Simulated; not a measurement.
# Mn3Be, r2SCAN: a self-consistent calculation at fixed positions

Program: an electronic-structure code (development build), plane waves with its own PAW datasets. The cell is a crystal's, with a point defect. It was generated, and needn't be a real material.

## Input

Lengths are in Å, energies in eV and positions fractional. Keys for the starting density, mixing and convergence are left out.

```yaml
crystal:
  lattice:
    - [3.965596, 0.046889, 0.091846]
    - [0.046889, 3.793645, -0.016598]
    - [0.091846, -0.016598, 3.871729]
  atoms:
    - { symbol: Mn, position: [0.988441, 0.466769, 0.538246] }
    - { symbol: Mn, position: [0.4692, 0.979535, 0.493465] }
    - { symbol: Mn, position: [0.504174, 0.506463, 0.048536] }
    - { symbol: Be, position: [0.460055, 0.506558, 0.529506] }
kpoints:
  mp_grid: { grid: [5, 5, 5], shift: [0.0, 0.5, 0.0] }
magnetization:
  spin_polarized: false
scf:
  occupations: { method: fermi_dirac }
  lower_state_search: "off"
hamiltonian:
  pseudopotentials: { kind: paw }
  xc: r2scan
basis:
  ecutwfc: 500
```

## Result

- Free energy: -11795.8870 eV per cell, -2948.9718 eV per atom (its zero depends on the PAW datasets)
- Energy extrapolated to zero smearing: -11795.7538 eV per cell
- Valence electrons: 47
- k-points at the start of the run: 63
- Spin: not polarised

Electrons near each atom are the smooth valence density's integral over a sphere (radii in Å: Mn 1.40, Be 1.31). The spheres may overlap, only waves up to 11 Å⁻¹ are summed, and the values aren't ionic charges.

| Atom | Electrons |
|---|---|
| Mn 1 | 14.56 |
| Mn 2 | 14.74 |
| Mn 3 | 14.67 |
| Be 4 | 4.67 |

Long-wave Fourier components of the smooth valence density, as its integral over the cell times exp(-iG·r), in electrons:

| h k l | d, Å | Re | Im |
|---|---|---|---|
| 1 0 0 | 3.961 | -12.8 | -1.43 |
| 0 0 1 | 3.868 | -13.1 | -1.07 |
| 0 1 0 | 3.793 | -12.6 | -0.37 |
| 1 0 1 | 2.835 | -8.83 | 7.33 |
| 1 1 0 | 2.774 | -8.27 | -6.37 |
| 0 1 -1 | 2.721 | -9.61 | 0.89 |
| 1 -1 0 | 2.707 | -8.89 | 1.02 |
| 1 0 -1 | 2.705 | -8.28 | -3.92 |
| 0 1 1 | 2.695 | -8.27 | 1.22 |
| 1 1 1 | 2.282 | 23.9 | 0.27 |
| 1 -1 1 | 2.259 | 23.9 | -4.65 |
| 1 1 -1 | 2.227 | 22.9 | 8.28 |
| 1 -1 -1 | 2.178 | 23.6 | 3.46 |
| 2 0 0 | 1.981 | 21.6 | 3.52 |

This state isn't known to be the ground state.
